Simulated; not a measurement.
# Sb2Na6, r2SCAN with spin-orbit coupling: a self-consistent calculation at fixed positions

Program: an electronic-structure code (development build), plane waves with its own PAW datasets. The cell is strained, with displaced atoms. It was generated, and needn't be a real material.

## Input

Lengths are in Å, energies in eV and positions fractional. Keys for the starting density, mixing and convergence are left out.

```yaml
crystal:
  lattice:
    - [5.494608, -0.078607, -0.011443]
    - [-2.815379, 4.802387, 0.018372]
    - [-0.020292, 0.025904, 9.70726]
  atoms:
    - { symbol: Sb, position: [0.344329, 0.668277, 0.249313] }
    - { symbol: Sb, position: [0.654118, 0.3218, 0.743225] }
    - { symbol: Na, position: [0.007197, 0.008261, 0.250519] }
    - { symbol: Na, position: [0.007951, 0.991842, 0.740668] }
    - { symbol: Na, position: [0.316757, 0.648691, 0.584286] }
    - { symbol: Na, position: [0.663051, 0.322526, 0.082749] }
    - { symbol: Na, position: [0.322945, 0.645423, 0.922178] }
    - { symbol: Na, position: [0.6772, 0.329655, 0.424332] }
kpoints:
  mp_grid: { grid: [4, 4, 2], shift: [0.0, 0.0, 0.0] }
magnetization:
  noncollinear: true
  spin_orbit: true
scf:
  occupations: { method: fermi_dirac, width: 0.012 }
hamiltonian:
  pseudopotentials: { kind: paw_fr }
  xc: r2scan
basis:
  ecutwfc: 500
```

## Result

- Free energy: -21912.3604 eV per cell, -2739.0451 eV per atom (its zero depends on the PAW datasets)
- Energy extrapolated to zero smearing: -21912.3604 eV per cell
- Valence electrons: 84
- k-points at the start of the run: 20
- Spin: spinor wavefunctions, with every site's spin moment under 0.01 μB

Electrons near each atom are the smooth valence density's integral over a sphere (radii in Å: Sb 1.40, Na 1.40). The spheres may overlap, only waves up to 11 Å⁻¹ are summed, and the values aren't ionic charges.

| Atom | Electrons |
|---|---|
| Sb 1 | 13.11 |
| Sb 2 | 13.12 |
| Na 3 | 8.24 |
| Na 4 | 8.25 |
| Na 5 | 8.20 |
| Na 6 | 8.19 |
| Na 7 | 8.19 |
| Na 8 | 8.21 |

Long-wave Fourier components of the smooth valence density, as the integral over the cell of the density times exp(-iG·r), in electrons:

| h k l | d, Å | Re | Im |
|---|---|---|---|
| 0 0 1 | 9.707 | -1.09 | 0.14 |
| 0 0 2 | 4.854 | -23.4 | -2.71 |
| 1 -1 0 | 4.818 | -11.9 | 0.40 |
| 0 1 0 | 4.762 | -12.3 | -1.73 |
| 1 0 0 | 4.700 | -12.2 | -1.23 |
| 1 -1 -1 | 4.326 | -8.39 | 0.81 |
| 1 -1 1 | 4.305 | 9.07 | 0.78 |
| 0 1 1 | 4.284 | 7.26 | 0.02 |
| 0 1 -1 | 4.266 | -7.48 | 0.99 |
| 1 0 -1 | 4.232 | 5.06 | -1.10 |
| 1 0 1 | 4.229 | -6.92 | -0.62 |
| 1 -1 -2 | 3.430 | -11.2 | 0.45 |
| 1 -1 2 | 3.409 | -13.4 | 0.68 |
| 0 1 2 | 3.408 | -13.5 | -0.98 |

This state isn't known to be the ground state.
